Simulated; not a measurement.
# Y2Rh4, a composed functional: a self-consistent calculation at fixed positions

Program: an electronic-structure code (development build), plane waves with its own PAW datasets. The cell is a known structure type with other elements put in, at an estimated volume. It was generated, and needn't be a real material.

## Input

Lengths are in Å, energies in eV and positions fractional. Keys for the starting density, mixing and convergence are left out.

```yaml
crystal:
  lattice:
    - [0.0, 3.89154336, 3.89154336]
    - [3.89154336, 0.0, 3.89154336]
    - [3.89154336, 3.89154336, 0.0]
  atoms:
    - { symbol: "Y", position: [0.0, 0.0, 0.0] }
    - { symbol: "Y", position: [0.25, 0.25, 0.25] }
    - { symbol: Rh, position: [0.625, 0.625, 0.625] }
    - { symbol: Rh, position: [0.125, 0.625, 0.625] }
    - { symbol: Rh, position: [0.625, 0.625, 0.125] }
    - { symbol: Rh, position: [0.625, 0.125, 0.625] }
kpoints:
  mp_grid: { grid: [4, 4, 4], shift: [0.0, 0.0, 0.0] }
magnetization:
  spin_polarized: false
scf:
  occupations: { method: fermi_dirac, width: 0.0638 }
  lower_state_search: "off"
hamiltonian:
  pseudopotentials: { kind: paw }
  xc: { exchange: { rpbe: 0.88, b88: 0.12 }, correlation: lyp }
basis:
  ecutwfc: 420
```

## Result

- Free energy: -33349.4190 eV per cell, -5558.2365 eV per atom (its zero depends on the PAW datasets)
- Energy extrapolated to zero smearing: -33349.3832 eV per cell
- Valence electrons: 90
- k-points at the start of the run: 8
- Spin: not polarised

Electrons near each atom are the smooth valence density's integral over a sphere (radii in Å: Y 1.40, Rh 1.40). The spheres may overlap, only waves up to 11 Å⁻¹ are summed, and the values aren't ionic charges.

| Atom | Electrons |
|---|---|
| Y 1 | 8.84 |
| Y 2 | 8.84 |
| Rh 3 | 16.21 |
| Rh 4 | 16.21 |
| Rh 5 | 16.21 |
| Rh 6 | 16.21 |

Long-wave Fourier components of the smooth valence density, as its integral over the cell times exp(-iG·r), in electrons:

| h k l | d, Å | Re | Im |
|---|---|---|---|
| 0 0 1 | 4.494 | -11.9 | 11.9 |
| 0 1 0 | 4.494 | -11.9 | 11.9 |
| 1 0 0 | 4.494 | -11.9 | 11.9 |
| 1 1 1 | 4.494 | -11.9 | -11.9 |
| 0 1 -1 | 2.752 | 9.27 | 0.00 |
| 1 0 -1 | 2.752 | 9.27 | 0.00 |
| 1 1 2 | 2.752 | 9.27 | 0.00 |
| 1 2 1 | 2.752 | 9.27 | 0.00 |
| 1 -1 0 | 2.752 | 9.27 | 0.00 |
| 2 1 1 | 2.752 | 9.27 | 0.00 |
| 0 1 2 | 2.347 | 15.6 | 15.6 |
| 0 2 1 | 2.347 | 15.6 | 15.6 |
| 1 0 2 | 2.347 | 15.6 | 15.6 |
| 1 2 2 | 2.347 | 15.6 | -15.6 |

This state isn't known to be the ground state.
